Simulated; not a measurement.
# Mn5Se5Cu4Zn4, PBE: a self-consistent calculation at fixed positions

Program: an electronic-structure code (development build), plane waves with its own PAW datasets. The cell is a stack of two films. It was generated, and needn't be a real material.

## Input

Lengths are in Å, energies in eV and positions fractional. Keys for the starting density, mixing and convergence are left out.

```yaml
crystal:
  lattice:
    - [3.563755, -0.050706, 0.023784]
    - [1.056719, -3.11602, -0.013251]
    - [0.206105, 0.18747, 29.929732]
  atoms:
    - { symbol: Mn, position: [0.350935, 0.83248, 0.029253] }
    - { symbol: Mn, position: [0.676716, 0.133464, 0.155417] }
    - { symbol: Mn, position: [0.046338, 0.492688, 0.295346] }
    - { symbol: Mn, position: [0.391841, 0.79248, 0.418801] }
    - { symbol: Mn, position: [0.6662, 0.197754, 0.544689] }
    - { symbol: Se, position: [0.973744, 0.494478, 0.096338] }
    - { symbol: Se, position: [0.348019, 0.80999, 0.22268] }
    - { symbol: Se, position: [0.658966, 0.152391, 0.354678] }
    - { symbol: Se, position: [0.007988, 0.509508, 0.480664] }
    - { symbol: Se, position: [0.338137, 0.852408, 0.613614] }
    - { symbol: Cu, position: [0.858948, 0.678034, 0.685371] }
    - { symbol: Cu, position: [0.80505, 0.694205, 0.767557] }
    - { symbol: Cu, position: [0.840092, 0.666137, 0.848308] }
    - { symbol: Cu, position: [0.795735, 0.730126, 0.924384] }
    - { symbol: Zn, position: [0.334392, 0.22787, 0.72529] }
    - { symbol: Zn, position: [0.299756, 0.20225, 0.806712] }
    - { symbol: Zn, position: [0.336398, 0.216558, 0.889106] }
    - { symbol: Zn, position: [0.344406, 0.179799, 0.966123] }
kpoints:
  mp_grid: { grid: [5, 6, 1], shift: [0.0, 0.5, 0.5] }
magnetization:
  spin_polarized: false
scf:
  occupations: { method: fermi_dirac }
  lower_state_search: "off"
hamiltonian:
  pseudopotentials: { kind: paw }
  xc: pbe
basis:
  ecutwfc: 420
```

## Result

- Free energy: -86602.2632 eV per cell, -4811.2368 eV per atom (its zero depends on the PAW datasets)
- Energy extrapolated to zero smearing: -86601.6600 eV per cell
- Valence electrons: 279
- k-points at the start of the run: 15
- Spin: not polarised

Electrons near each atom are the smooth valence density's integral over a sphere (radii in Å: Mn 1.40, Se 1.40, Cu 1.40, Zn 1.40). The spheres may overlap, only waves up to 11 Å⁻¹ are summed, and the values aren't ionic charges.

| Atom | Electrons |
|---|---|
| Mn 1 | 14.03 |
| Mn 2 | 14.00 |
| Mn 3 | 13.91 |
| Mn 4 | 14.01 |
| Mn 5 | 13.89 |
| Se 6 | 14.89 |
| Se 7 | 14.80 |
| Se 8 | 14.91 |
| Se 9 | 14.89 |
| Se 10 | 14.72 |
| Cu 11 | 18.44 |
| Cu 12 | 18.84 |
| Cu 13 | 18.95 |
| Cu 14 | 18.97 |
| Zn 15 | 11.54 |
| Zn 16 | 11.71 |
| Zn 17 | 11.85 |
| Zn 18 | 11.68 |

Long-wave Fourier components of the smooth valence density, as its integral over the cell times exp(-iG·r), in electrons:

| h k l | d, Å | Re | Im |
|---|---|---|---|
| 0 0 1 | 29.926 | 15.3 | 32.1 |
| 0 0 2 | 14.963 | -13.5 | 21.2 |
| 0 0 3 | 9.975 | -9.44 | -4.23 |
| 0 0 4 | 7.481 | -4.94 | 6.49 |
| 0 0 5 | 5.985 | -14.1 | 8.50 |
| 0 0 6 | 4.988 | -5.34 | -2.18 |
| 0 0 7 | 4.275 | -4.57 | -3.76 |
| 0 0 8 | 3.741 | -6.92 | 2.34 |
| 1 0 0 | 3.358 | -0.62 | 14.7 |
| 1 0 1 | 3.344 | -14.4 | 8.17 |
| 1 0 -1 | 3.331 | 19.4 | -9.93 |
| 0 0 9 | 3.325 | 1.58 | -8.69 |
| 1 0 2 | 3.289 | -17.5 | -11.0 |
| 1 0 -2 | 3.265 | -4.41 | -12.7 |

This state isn't known to be the ground state.
